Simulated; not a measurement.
# Ag4F12Rb4, PBE: a self-consistent calculation at fixed positions

Program: an electronic-structure code (development build), plane waves with its own PAW datasets. The cell is strained, with displaced atoms. It was generated, and needn't be a real material.

## Input

Lengths are in Å, energies in eV and positions fractional. Keys for the starting density, mixing and convergence are left out.

```yaml
crystal:
  lattice:
    - [-6.440382, 0.07058, 8.746245]
    - [3.265185, -3.248434, 4.380406]
    - [3.20409, 3.196823, 4.387525]
  atoms:
    - { symbol: Ag, position: [0.99338, 0.501839, 0.502884] }
    - { symbol: Ag, position: [0.499438, 0.000736, 0.004698] }
    - { symbol: Ag, position: [0.250231, 0.748362, 0.753808] }
    - { symbol: Ag, position: [0.747254, 0.251653, 0.241634] }
    - { symbol: F, position: [0.125544, 0.616744, 0.639154] }
    - { symbol: F, position: [0.622683, 0.118238, 0.132011] }
    - { symbol: F, position: [0.369302, 0.87609, 0.879462] }
    - { symbol: F, position: [0.876371, 0.368757, 0.379161] }
    - { symbol: Rb, position: [0.127708, 0.127428, 0.119354] }
    - { symbol: Rb, position: [0.629111, 0.631999, 0.61584] }
    - { symbol: Rb, position: [0.375401, 0.361006, 0.378885] }
    - { symbol: Rb, position: [0.878265, 0.877703, 0.864598] }
    - { symbol: F, position: [0.386602, 0.873558, 0.347779] }
    - { symbol: F, position: [0.883105, 0.385876, 0.84444] }
    - { symbol: F, position: [0.37045, 0.391611, 0.865844] }
    - { symbol: F, position: [0.867703, 0.914754, 0.358637] }
    - { symbol: F, position: [0.116506, 0.61434, 0.153098] }
    - { symbol: F, position: [0.610651, 0.108788, 0.6485] }
    - { symbol: F, position: [0.129635, 0.095922, 0.63679] }
    - { symbol: F, position: [0.634213, 0.577113, 0.143847] }
kpoints:
  mp_grid: { grid: [2, 3, 4], shift: [0.5, 0.5, 0.0] }
magnetization:
  spin_polarized: false
scf:
  occupations: { method: fermi_dirac }
  lower_state_search: "off"
hamiltonian:
  pseudopotentials: { kind: paw }
  xc: pbe
basis:
  ecutwfc: 420
```

## Result

- Free energy: -53135.8553 eV per cell, -2656.7928 eV per atom (its zero depends on the PAW datasets)
- Energy extrapolated to zero smearing: -53135.7804 eV per cell
- Valence electrons: 196
- k-points at the start of the run: 12
- Spin: not polarised

Electrons near each atom are the smooth valence density's integral over a sphere (radii in Å: Ag 1.40, F 0.96, Rb 1.40). The spheres may overlap, only waves up to 11 Å⁻¹ are summed, and the values aren't ionic charges.

| Atom | Electrons |
|---|---|
| Ag 1 | 17.94 |
| Ag 2 | 17.94 |
| Ag 3 | 17.87 |
| Ag 4 | 17.98 |
| F 5 | 6.64 |
| F 6 | 6.66 |
| F 7 | 6.64 |
| F 8 | 6.64 |
| Rb 9 | 7.44 |
| Rb 10 | 7.44 |
| Rb 11 | 7.44 |
| Rb 12 | 7.44 |
| F 13 | 6.65 |
| F 14 | 6.66 |
| F 15 | 6.64 |
| F 16 | 6.65 |
| F 17 | 6.64 |
| F 18 | 6.65 |
| F 19 | 6.64 |
| F 20 | 6.66 |

Long-wave Fourier components of the smooth valence density, as the integral over the cell of the density times exp(-iG·r), in electrons:

| h k l | d, Å | Re | Im |
|---|---|---|---|
| 1 0 0 | 10.374 | -0.27 | 0.43 |
| 0 1 0 | 5.514 | 0.45 | -1.42 |
| 0 0 1 | 5.445 | 0.65 | -0.07 |
| 1 1 1 | 5.326 | 1.31 | -0.15 |
| 0 1 1 | 5.204 | -0.80 | -1.44 |
| 1 0 1 | 5.196 | 1.42 | 0.61 |
| 2 0 0 | 5.187 | 0.87 | 0.98 |
| 1 1 0 | 5.185 | -0.11 | -0.21 |
| 1 -1 0 | 4.604 | -63.9 | -1.41 |
| 1 0 -1 | 4.518 | -63.5 | -4.13 |
| 2 1 1 | 4.378 | 62.4 | 2.78 |
| 1 -1 -1 | 4.182 | -1.44 | -1.32 |
| 2 0 1 | 4.119 | -2.71 | -1.23 |
| 2 1 0 | 4.080 | 1.10 | -0.81 |

This state isn't known to be the ground state.
